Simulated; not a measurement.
# KCd4P3, a composed functional: a self-consistent calculation at fixed positions

Program: an electronic-structure code (development build), plane waves with its own PAW datasets. The cell is strained, with displaced atoms. It was generated, and needn't be a real material.

## Input

Lengths are in Å, energies in eV and positions fractional. Keys for the starting density, mixing and convergence are left out.

```yaml
crystal:
  lattice:
    - [4.275961, -0.086728, -0.0655]
    - [-2.213089, 3.764771, 0.111689]
    - [-2.340461, 1.530766, 11.840637]
  atoms:
    - { symbol: K, position: [0.50129, 0.530848, 0.505642] }
    - { symbol: Cd, position: [0.099388, 0.904039, 0.262776] }
    - { symbol: Cd, position: [0.894207, 0.077088, 0.724759] }
    - { symbol: Cd, position: [0.321191, 0.671853, 0.91375] }
    - { symbol: Cd, position: [0.70232, 0.28657, 0.095936] }
    - { symbol: P, position: [0.254659, 0.786899, 0.689589] }
    - { symbol: P, position: [0.761506, 0.208382, 0.315553] }
    - { symbol: P, position: [0.016728, 0.992822, 0.014473] }
kpoints:
  mp_grid: { grid: [5, 5, 2], shift: [0.5, 0.5, 0.0] }
magnetization:
  spin_polarized: false
scf:
  occupations: { method: fermi_dirac }
  lower_state_search: "off"
hamiltonian:
  pseudopotentials: { kind: paw }
  xc: { exchange: slater, correlation: pbe }
basis:
  ecutwfc: 420
```

## Result

- Free energy: -35862.1637 eV per cell, -4482.7705 eV per atom (its zero depends on the PAW datasets)
- Energy extrapolated to zero smearing: -35862.1581 eV per cell
- Valence electrons: 104
- k-points at the start of the run: 26
- Spin: not polarised

Electrons near each atom are the smooth valence density's integral over a sphere (radii in Å: K 1.40, Cd 1.40, P 1.39). The spheres may overlap, only waves up to 11 Å⁻¹ are summed, and the values aren't ionic charges.

| Atom | Electrons |
|---|---|
| K 1 | 7.85 |
| Cd 2 | 18.86 |
| Cd 3 | 18.89 |
| Cd 4 | 18.72 |
| Cd 5 | 18.81 |
| P 6 | 4.53 |
| P 7 | 4.46 |
| P 8 | 4.42 |

Long-wave Fourier components of the smooth valence density, as its integral over the cell times exp(-iG·r), in electrons:

| h k l | d, Å | Re | Im |
|---|---|---|---|
| 0 0 1 | 11.770 | 20.5 | -1.26 |
| 0 0 2 | 5.885 | -14.1 | -4.61 |
| 0 0 3 | 3.923 | 8.10 | 1.37 |
| 1 -1 -1 | 3.766 | 16.2 | -2.20 |
| 0 1 0 | 3.681 | 13.2 | 1.40 |
| 0 1 1 | 3.668 | -8.50 | -2.67 |
| 1 -1 0 | 3.651 | -7.24 | 5.12 |
| 1 0 0 | 3.621 | 9.71 | 1.06 |
| 1 0 -1 | 3.570 | -5.51 | 1.06 |
| 1 -1 -2 | 3.526 | 3.87 | 2.14 |
| 0 1 -1 | 3.376 | -0.56 | 0.15 |
| 1 0 1 | 3.361 | -2.54 | -2.72 |
| 0 1 2 | 3.346 | -56.5 | -4.65 |
| 1 -1 1 | 3.262 | -55.2 | 4.97 |

This state isn't known to be the ground state.
